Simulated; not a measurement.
# Mo2Ga2, PBE: a self-consistent calculation at fixed positions

Program: an electronic-structure code (development build), plane waves with its own PAW datasets. The cell is a known structure type with other elements put in, at an estimated volume. It was generated, and needn't be a real material.

## Input

Lengths are in Å, energies in eV and positions fractional. Keys for the starting density, mixing and convergence are left out.

```yaml
crystal:
  lattice:
    - [3.49324283, 0.0, 0.0]
    - [-1.74662142, 3.02523796, 0.0]
    - [0.0, 0.0, 5.87391459]
  atoms:
    - { symbol: Mo, position: [0.3333, 0.6667, 0.25], spin: 2, spin_axis: [1.0, 0.0, 0.0] }
    - { symbol: Mo, position: [0.6666, 0.3333, 0.75], spin: 2, spin_axis: [1.0, 0.0, 0.0] }
    - { symbol: Ga, position: [0.0, 0.0, 0.0] }
    - { symbol: Ga, position: [0.0, 0.0, 0.5] }
kpoints:
  mp_grid: { grid: [6, 6, 3], shift: [0.0, 0.0, 0.5] }
magnetization:
  noncollinear: true
  spin_orbit: false
  spin_spiral: { q: [-0.192, 0.37, -0.348] }
scf:
  occupations: { method: fermi_dirac, width: 0.0846 }
hamiltonian:
  pseudopotentials: { kind: paw }
  xc: pbe
basis:
  ecutwfc: 420
```

## Result

- Free energy: -17475.5967 eV per cell, -4368.8992 eV per atom (its zero depends on the PAW datasets)
- Energy extrapolated to zero smearing: -17475.5424 eV per cell
- Valence electrons: 54
- k-points at the start of the run: 56
- Spin: spinor wavefunctions, with every site's spin moment under 0.01 μB

Electrons near each atom are the smooth valence density's integral over a sphere (radii in Å: Mo 1.40, Ga 1.40). The spheres may overlap, only waves up to 11 Å⁻¹ are summed, and the values aren't ionic charges.

| Atom | Electrons |
|---|---|
| Mo 1 | 12.83 |
| Mo 2 | 12.83 |
| Ga 3 | 12.74 |
| Ga 4 | 12.74 |

Long-wave Fourier components of the smooth valence density, as its integral over the cell times exp(-iG·r), in electrons:

| h k l | d, Å | Re | Im |
|---|---|---|---|
| 0 1 0 | 3.025 | 10.5 | 0.00 |
| 1 0 0 | 3.025 | 10.5 | 0.00 |
| 1 -1 0 | 3.025 | 10.5 | 0.00 |
| 0 0 2 | 2.937 | 2.95 | 0.00 |
| 0 1 1 | 2.689 | 11.8 | 0.00 |
| 0 1 -1 | 2.689 | -11.8 | 0.00 |
| 1 0 1 | 2.689 | -11.8 | 0.00 |
| 1 0 -1 | 2.689 | 11.8 | 0.00 |
| 1 -1 1 | 2.689 | 11.8 | 0.00 |
| 1 -1 -1 | 2.689 | -11.8 | 0.00 |
| 0 1 2 | 2.107 | 19.1 | 0.00 |
| 0 1 -2 | 2.107 | 19.1 | 0.00 |
| 1 0 2 | 2.107 | 19.1 | 0.00 |
| 1 0 -2 | 2.107 | 19.1 | 0.00 |

This state isn't known to be the ground state.
